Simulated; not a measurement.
# BaYFe4O8, PBE +U: a self-consistent calculation at fixed positions

Program: an electronic-structure code (development build), plane waves with its own PAW datasets. The cell is a known structure type with other elements put in, at an estimated volume. It was generated, and needn't be a real material.

## Input

Lengths are in Å, energies in eV and positions fractional. Keys for the starting density, mixing and convergence are left out.

```yaml
crystal:
  lattice:
    - [5.37733505, 0.0, 0.0]
    - [-2.68866753, 4.65690881, 0.0]
    - [0.0, 0.0, 7.6607377]
  atoms:
    - { symbol: Ba, position: [0.0, 0.0, 0.0], spin: 0.0 }
    - { symbol: "Y", position: [0.0, 0.0, 0.5], spin: 0.0 }
    - { symbol: Fe, position: [0.3333, 0.6667, 0.2364], spin: 4.0 }
    - { symbol: Fe, position: [0.3333, 0.6667, 0.7636], spin: -4.0 }
    - { symbol: Fe, position: [0.6667, 0.3333, 0.7636], spin: 4.0 }
    - { symbol: Fe, position: [0.6667, 0.3333, 0.2364], spin: -4.0 }
    - { symbol: O, position: [0.3333, 0.6667, 0.0], spin: 0.0 }
    - { symbol: O, position: [0.6667, 0.3333, 0.0], spin: 0.0 }
    - { symbol: O, position: [0.3297, 0.0, 0.3092], spin: 0.0 }
    - { symbol: O, position: [0.0, 0.3297, 0.3092], spin: 0.0 }
    - { symbol: O, position: [0.6703, 0.6703, 0.3092], spin: 0.0 }
    - { symbol: O, position: [0.0, 0.6703, 0.6908], spin: 0.0 }
    - { symbol: O, position: [0.6703, 0.0, 0.6908], spin: 0.0 }
    - { symbol: O, position: [0.3297, 0.3297, 0.6908], spin: 0.0 }
kpoints:
  mp_grid: { grid: [4, 4, 3], shift: [0.0, 0.0, 0.5] }
magnetization:
  spin_polarized: true
scf:
  occupations: { method: fermi_dirac, width: 0.0265 }
hamiltonian:
  pseudopotentials: { kind: paw }
  xc: pbe
  hubbard:
    projectors: all-electron-ortho-atomic
    sites: [{ species: Fe, l: d, u_eff: 1.04 }]
total_charge: 2
basis:
  ecutwfc: 420
```

## Result

- Free energy: -32283.7472 eV per cell, -2305.9819 eV per atom (its zero depends on the PAW datasets)
- Energy extrapolated to zero smearing: -32283.7298 eV per cell
- Valence electrons: 131
- k-points at the start of the run: 26
- Spin: collinear
- Total spin moment of the cell: about 0.0 μB

Electrons near each atom are the smooth valence density's integral over a sphere (radii in Å: Ba 1.40, Y 1.40, Fe 1.40, O 0.95). The spheres may overlap, only waves up to 11 Å⁻¹ are summed, and the values aren't ionic charges. The spin moments are the program's own, from other spheres that don't overlap.

| Atom | Electrons | Spin moment, μB |
|---|---|---|
| Ba 1 | 7.27 | 0.00 |
| Y 2 | 8.84 | 0.00 |
| Fe 3 | 16.29 | 3.21 |
| Fe 4 | 16.29 | -3.21 |
| Fe 5 | 16.29 | 3.21 |
| Fe 6 | 16.29 | -3.21 |
| O 7 | 5.65 | 0.00 |
| O 8 | 5.65 | 0.00 |
| O 9 | 5.67 | 0.00 |
| O 10 | 5.67 | 0.00 |
| O 11 | 5.67 | 0.00 |
| O 12 | 5.67 | 0.00 |
| O 13 | 5.67 | 0.00 |
| O 14 | 5.67 | 0.00 |

Long-wave Fourier components of the smooth valence density, as its integral over the cell times exp(-iG·r), in electrons:

| h k l | d, Å | Re | Im |
|---|---|---|---|
| 0 0 1 | 7.661 | 2.79 | 0.00 |
| 0 1 0 | 4.657 | -18.1 | 0.00 |
| 1 -1 0 | 4.657 | -18.1 | 0.00 |
| 1 0 0 | 4.657 | -18.1 | 0.00 |
| 0 1 1 | 3.979 | -9.08 | 0.00 |
| 0 1 -1 | 3.979 | -9.08 | 0.00 |
| 1 -1 1 | 3.979 | -9.08 | 0.00 |
| 1 -1 -1 | 3.979 | -9.08 | 0.00 |
| 1 0 1 | 3.979 | -9.08 | 0.00 |
| 1 0 -1 | 3.979 | -9.08 | 0.00 |
| 0 0 2 | 3.830 | -50.0 | 0.00 |
| 0 1 2 | 2.958 | 25.6 | 0.00 |
| 0 1 -2 | 2.958 | 25.6 | 0.00 |
| 1 -1 2 | 2.958 | 25.6 | 0.00 |

This state isn't known to be the ground state.
